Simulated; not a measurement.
# Y3Ga3Mg3, r2SCAN: a self-consistent calculation at fixed positions

Program: an electronic-structure code (development build), plane waves with its own PAW datasets. The cell is a slab in vacuum. It was generated, and needn't be a real material.

## Input

Lengths are in Å, energies in eV and positions fractional. Keys for the starting density, mixing and convergence are left out.

```yaml
crystal:
  lattice:
    - [4.481962, 0.0, 0.0]
    - [0.13304, 7.431562, 0.0]
    - [0.0, 0.0, 15.198936]
  atoms:
    - { symbol: "Y", position: [0.513185, 0.847597, 0.218352] }
    - { symbol: "Y", position: [0.521511, 0.472793, 0.044929] }
    - { symbol: "Y", position: [0.48437, 0.359187, 0.271525] }
    - { symbol: Ga, position: [0.022091, 0.559795, 0.19834] }
    - { symbol: Ga, position: [0.972793, 0.032057, 0.332066] }
    - { symbol: Ga, position: [0.536521, 0.050603, 0.053804] }
    - { symbol: Mg, position: [0.988019, 0.723312, 0.362629] }
    - { symbol: Mg, position: [0.972418, 0.806136, 0.057254] }
    - { symbol: Mg, position: [0.960874, 0.191276, 0.163246] }
kpoints:
  mp_grid: { grid: [4, 3, 1], shift: [0.5, 0.5, 0.0] }
magnetization:
  spin_polarized: false
scf:
  occupations: { method: gaussian, width: 0.1161 }
  lower_state_search: "off"
hamiltonian:
  pseudopotentials: { kind: paw }
  xc: r2scan
basis:
  ecutwfc: 500
```

## Result

- Free energy: -28727.5635 eV per cell, -3191.9515 eV per atom (its zero depends on the PAW datasets)
- Energy extrapolated to zero smearing: -28727.5419 eV per cell
- Valence electrons: 102
- k-points at the start of the run: 6
- Spin: not polarised

Electrons near each atom are the smooth valence density's integral over a sphere (radii in Å: Y 1.40, Ga 1.40, Mg 1.40). The spheres may overlap, only waves up to 11 Å⁻¹ are summed, and the values aren't ionic charges.

| Atom | Electrons |
|---|---|
| Y 1 | 8.83 |
| Y 2 | 8.70 |
| Y 3 | 8.78 |
| Ga 4 | 12.16 |
| Ga 5 | 11.95 |
| Ga 6 | 11.93 |
| Mg 7 | 8.93 |
| Mg 8 | 8.91 |
| Mg 9 | 9.00 |

Long-wave Fourier components of the smooth valence density, as its integral over the cell times exp(-iG·r), in electrons:

| h k l | d, Å | Re | Im |
|---|---|---|---|
| 0 0 1 | 15.199 | 28.6 | -70.6 |
| 0 0 2 | 7.599 | -15.3 | -16.1 |
| 0 1 0 | 7.432 | 7.56 | 6.16 |
| 0 1 1 | 6.676 | 3.59 | -5.29 |
| 0 1 -1 | 6.676 | -3.07 | 0.81 |
| 0 1 2 | 5.313 | 1.80 | 6.63 |
| 0 1 -2 | 5.313 | 10.6 | -2.22 |
| 0 0 3 | 5.066 | 14.4 | -7.48 |
| 1 0 0 | 4.481 | 13.1 | 7.79 |
| 1 0 1 | 4.298 | -8.61 | -11.3 |
| 1 0 -1 | 4.298 | -16.3 | 19.3 |
| 0 1 3 | 4.186 | 17.4 | -6.71 |
| 0 1 -3 | 4.186 | 7.80 | 15.9 |
| 1 1 0 | 3.868 | 2.39 | 19.5 |

This state isn't known to be the ground state.
